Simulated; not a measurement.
# Te8Cu4Cl4, PBE: a self-consistent calculation at fixed positions

Program: an electronic-structure code (development build), plane waves with its own PAW datasets. The cell is strained, with displaced atoms. It was generated, and needn't be a real material.

## Input

Lengths are in Å, energies in eV and positions fractional. Keys for the starting density, mixing and convergence are left out.

```yaml
crystal:
  lattice:
    - [7.967552, -0.039271, -0.014448]
    - [-0.023614, 4.798061, 0.049147]
    - [-2.52551, 0.120099, 10.508838]
  atoms:
    - { symbol: Te, position: [0.954791, 0.230095, 0.348681] }
    - { symbol: Te, position: [0.55598, 0.786016, 0.101411] }
    - { symbol: Te, position: [0.057657, 0.702226, 0.653455] }
    - { symbol: Te, position: [0.464215, 0.246546, 0.878651] }
    - { symbol: Cu, position: [0.113728, 0.591534, 0.275843] }
    - { symbol: Cu, position: [0.438514, 0.141916, 0.256715] }
    - { symbol: Cu, position: [0.902861, 0.361577, 0.74074] }
    - { symbol: Cu, position: [0.592279, 0.85567, 0.747982] }
    - { symbol: Te, position: [0.634093, 0.404633, 0.36532] }
    - { symbol: Te, position: [0.875404, 0.057481, 0.146671] }
    - { symbol: Te, position: [0.374269, 0.480642, 0.637735] }
    - { symbol: Te, position: [0.135602, 0.040954, 0.892937] }
    - { symbol: Cl, position: [0.223598, 0.411143, 0.125249] }
    - { symbol: Cl, position: [0.269066, 0.85439, 0.409259] }
    - { symbol: Cl, position: [0.759063, 0.588214, 0.854001] }
    - { symbol: Cl, position: [0.67439, 0.105741, 0.638498] }
kpoints:
  mp_grid: { grid: [3, 4, 2], shift: [0.0, 0.5, 0.5] }
magnetization:
  spin_polarized: false
scf:
  occupations: { method: fermi_dirac }
  lower_state_search: "off"
hamiltonian:
  pseudopotentials: { kind: paw }
  xc: pbe
basis:
  ecutwfc: 420
```

## Result

- Free energy: -86656.2713 eV per cell, -5416.0170 eV per atom (its zero depends on the PAW datasets)
- Energy extrapolated to zero smearing: -86656.2254 eV per cell
- Valence electrons: 232
- k-points at the start of the run: 12
- Spin: not polarised

Electrons near each atom are the smooth valence density's integral over a sphere (radii in Å: Te 1.40, Cu 1.40, Cl 1.28). The spheres may overlap, only waves up to 11 Å⁻¹ are summed, and the values aren't ionic charges.

| Atom | Electrons |
|---|---|
| Te 1 | 14.46 |
| Te 2 | 14.00 |
| Te 3 | 14.10 |
| Te 4 | 14.07 |
| Cu 5 | 18.93 |
| Cu 6 | 18.79 |
| Cu 7 | 18.89 |
| Cu 8 | 19.58 |
| Te 9 | 14.27 |
| Te 10 | 14.36 |
| Te 11 | 14.09 |
| Te 12 | 14.00 |
| Cl 13 | 6.28 |
| Cl 14 | 6.31 |
| Cl 15 | 6.52 |
| Cl 16 | 6.63 |

Long-wave Fourier components of the smooth valence density, as its integral over the cell times exp(-iG·r), in electrons:

| h k l | d, Å | Re | Im |
|---|---|---|---|
| 0 0 1 | 10.503 | 0.60 | 1.42 |
| 1 0 0 | 7.744 | -5.96 | 1.58 |
| 1 0 -1 | 7.079 | 3.47 | 5.71 |
| 1 0 1 | 5.632 | -20.9 | -1.55 |
| 0 0 2 | 5.251 | -76.5 | 4.75 |
| 1 0 -2 | 4.917 | -9.92 | -11.3 |
| 0 1 0 | 4.797 | -3.68 | -19.6 |
| 0 1 1 | 4.398 | 12.0 | -5.47 |
| 0 1 -1 | 4.330 | 38.2 | 4.66 |
| 1 -1 0 | 4.087 | -22.5 | 8.99 |
| 1 1 0 | 4.069 | -7.00 | 6.20 |
| 1 -1 -1 | 4.005 | 24.3 | -2.22 |
| 2 0 -1 | 3.947 | 2.66 | -0.17 |
| 1 1 -1 | 3.938 | -31.8 | -2.38 |

This state isn't known to be the ground state.
